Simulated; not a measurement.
# Sn2Lu2Au2, a composed functional: a self-consistent calculation at fixed positions

Program: an electronic-structure code (development build), plane waves with its own PAW datasets. The cell is a slab in vacuum. It was generated, and needn't be a real material.

## Input

Lengths are in Å, energies in eV and positions fractional. Keys for the starting density, mixing and convergence are left out.

```yaml
crystal:
  lattice:
    - [4.52283, 0.0, 0.0]
    - [2.299004, 3.919517, 0.0]
    - [0.0, 0.0, 15.401993]
  atoms:
    - { symbol: Sn, position: [0.080427, 0.083554, 0.064426] }
    - { symbol: Sn, position: [0.413714, 0.399512, 0.302938] }
    - { symbol: Lu, position: [0.760375, 0.747245, 0.182218] }
    - { symbol: Lu, position: [0.090353, 0.074958, 0.424968] }
    - { symbol: Au, position: [0.414736, 0.417166, 0.119658] }
    - { symbol: Au, position: [0.742347, 0.740973, 0.355959] }
kpoints:
  mp_grid: { grid: [5, 5, 1], shift: [0.5, 0.5, 0.0] }
magnetization:
  spin_polarized: false
scf:
  occupations: { method: fermi_dirac }
  lower_state_search: "off"
hamiltonian:
  pseudopotentials: { kind: paw }
  xc: { exchange: { rpbe: 0.89, pbe: 0.11 }, correlation: pbe }
basis:
  ecutwfc: 420
```

## Result

- Free energy: -67875.6454 eV per cell, -11312.6076 eV per atom (its zero depends on the PAW datasets)
- Energy extrapolated to zero smearing: -67875.5924 eV per cell
- Valence electrons: 116
- k-points at the start of the run: 13
- Spin: not polarised

Electrons near each atom are the smooth valence density's integral over a sphere (radii in Å: Sn 1.40, Lu 1.40, Au 1.40). The spheres may overlap, only waves up to 11 Å⁻¹ are summed, and the values aren't ionic charges.

| Atom | Electrons |
|---|---|
| Sn 1 | 12.30 |
| Sn 2 | 12.45 |
| Lu 3 | 23.05 |
| Lu 4 | 22.82 |
| Au 5 | 18.11 |
| Au 6 | 18.17 |

Long-wave Fourier components of the smooth valence density, as its integral over the cell times exp(-iG·r), in electrons:

| h k l | d, Å | Re | Im |
|---|---|---|---|
| 0 0 1 | 15.402 | -1.46 | -79.1 |
| 0 0 2 | 7.701 | -5.92 | -0.42 |
| 0 0 3 | 5.134 | -5.90 | -38.5 |
| 1 1 0 | 3.934 | -8.05 | -4.23 |
| 0 1 0 | 3.920 | 4.35 | 7.19 |
| 1 0 0 | 3.901 | 4.88 | 6.23 |
| 0 0 4 | 3.850 | -33.2 | 10.2 |
| 1 1 1 | 3.811 | 5.97 | 28.2 |
| 1 1 -1 | 3.811 | -5.25 | 0.47 |
| 0 1 1 | 3.799 | -0.93 | 4.87 |
| 0 1 -1 | 3.799 | -25.9 | -6.03 |
| 1 0 1 | 3.782 | 0.64 | 5.27 |
| 1 0 -1 | 3.782 | -24.0 | -4.03 |
| 1 1 2 | 3.503 | 37.2 | -19.7 |

This state isn't known to be the ground state.
